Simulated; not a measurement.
# GaLa4S8, r2SCAN: a self-consistent calculation at fixed positions

Program: an electronic-structure code (development build), plane waves with its own PAW datasets. The cell is a known structure type with other elements put in, at an estimated volume. It was generated, and needn't be a real material.

## Input

Lengths are in Å, energies in eV and positions fractional. Keys for the starting density, mixing and convergence are left out.

```yaml
crystal:
  lattice:
    - [0.0, 5.477863, 5.477863]
    - [5.477863, 0.0, 5.477863]
    - [5.477863, 5.477863, 0.0]
  atoms:
    - { symbol: Ga, position: [0.0, 0.0, 0.0] }
    - { symbol: La, position: [0.60535, 0.60535, 0.60535] }
    - { symbol: La, position: [0.18395, 0.60535, 0.60535] }
    - { symbol: La, position: [0.60535, 0.60535, 0.18395] }
    - { symbol: La, position: [0.60535, 0.18395, 0.60535] }
    - { symbol: S, position: [0.36717, 0.36717, 0.36717] }
    - { symbol: S, position: [0.89849, 0.36717, 0.36717] }
    - { symbol: S, position: [0.36717, 0.36717, 0.89849] }
    - { symbol: S, position: [0.36717, 0.89849, 0.36717] }
    - { symbol: S, position: [0.86705, 0.86705, 0.86705] }
    - { symbol: S, position: [0.39885, 0.86705, 0.86705] }
    - { symbol: S, position: [0.86705, 0.86705, 0.39885] }
    - { symbol: S, position: [0.86705, 0.39885, 0.86705] }
kpoints:
  mp_grid: { grid: [3, 3, 3], shift: [0.0, 0.0, 0.0] }
magnetization:
  spin_polarized: false
scf:
  occupations: { method: fermi_dirac, width: 0.0487 }
  lower_state_search: "off"
hamiltonian:
  pseudopotentials: { kind: paw }
  xc: r2scan
basis:
  ecutwfc: 500
```

## Result

- Free energy: -36111.6604 eV per cell, -2777.8200 eV per atom (its zero depends on the PAW datasets)
- Energy extrapolated to zero smearing: -36111.6083 eV per cell
- Valence electrons: 105
- k-points at the start of the run: 4
- Spin: not polarised

Electrons near each atom are the smooth valence density's integral over a sphere (radii in Å: Ga 1.40, La 1.40, S 1.32). The spheres may overlap, only waves up to 11 Å⁻¹ are summed, and the values aren't ionic charges.

| Atom | Electrons |
|---|---|
| Ga 1 | 11.65 |
| La 2 | 8.40 |
| La 3 | 8.40 |
| La 4 | 8.40 |
| La 5 | 8.40 |
| S 6 | 5.47 |
| S 7 | 5.47 |
| S 8 | 5.47 |
| S 9 | 5.47 |
| S 10 | 5.34 |
| S 11 | 5.34 |
| S 12 | 5.34 |
| S 13 | 5.34 |

Long-wave Fourier components of the smooth valence density, as its integral over the cell times exp(-iG·r), in electrons:

| h k l | d, Å | Re | Im |
|---|---|---|---|
| 0 0 1 | 6.325 | -4.89 | 7.69 |
| 0 1 0 | 6.325 | -4.89 | 7.69 |
| 1 0 0 | 6.325 | -4.89 | 7.69 |
| 1 1 1 | 6.325 | -4.89 | -7.69 |
| 0 1 1 | 5.478 | 15.0 | 0.00 |
| 1 0 1 | 5.478 | 15.0 | 0.00 |
| 1 1 0 | 5.478 | 15.0 | 0.00 |
| 0 1 -1 | 3.873 | 11.6 | 0.00 |
| 1 0 -1 | 3.873 | 11.6 | 0.00 |
| 1 1 2 | 3.873 | 11.6 | 0.00 |
| 1 2 1 | 3.873 | 11.6 | 0.00 |
| 1 -1 0 | 3.873 | 11.6 | 0.00 |
| 2 1 1 | 3.873 | 11.6 | 0.00 |
| 0 1 2 | 3.303 | 14.1 | 6.34 |

This state isn't known to be the ground state.
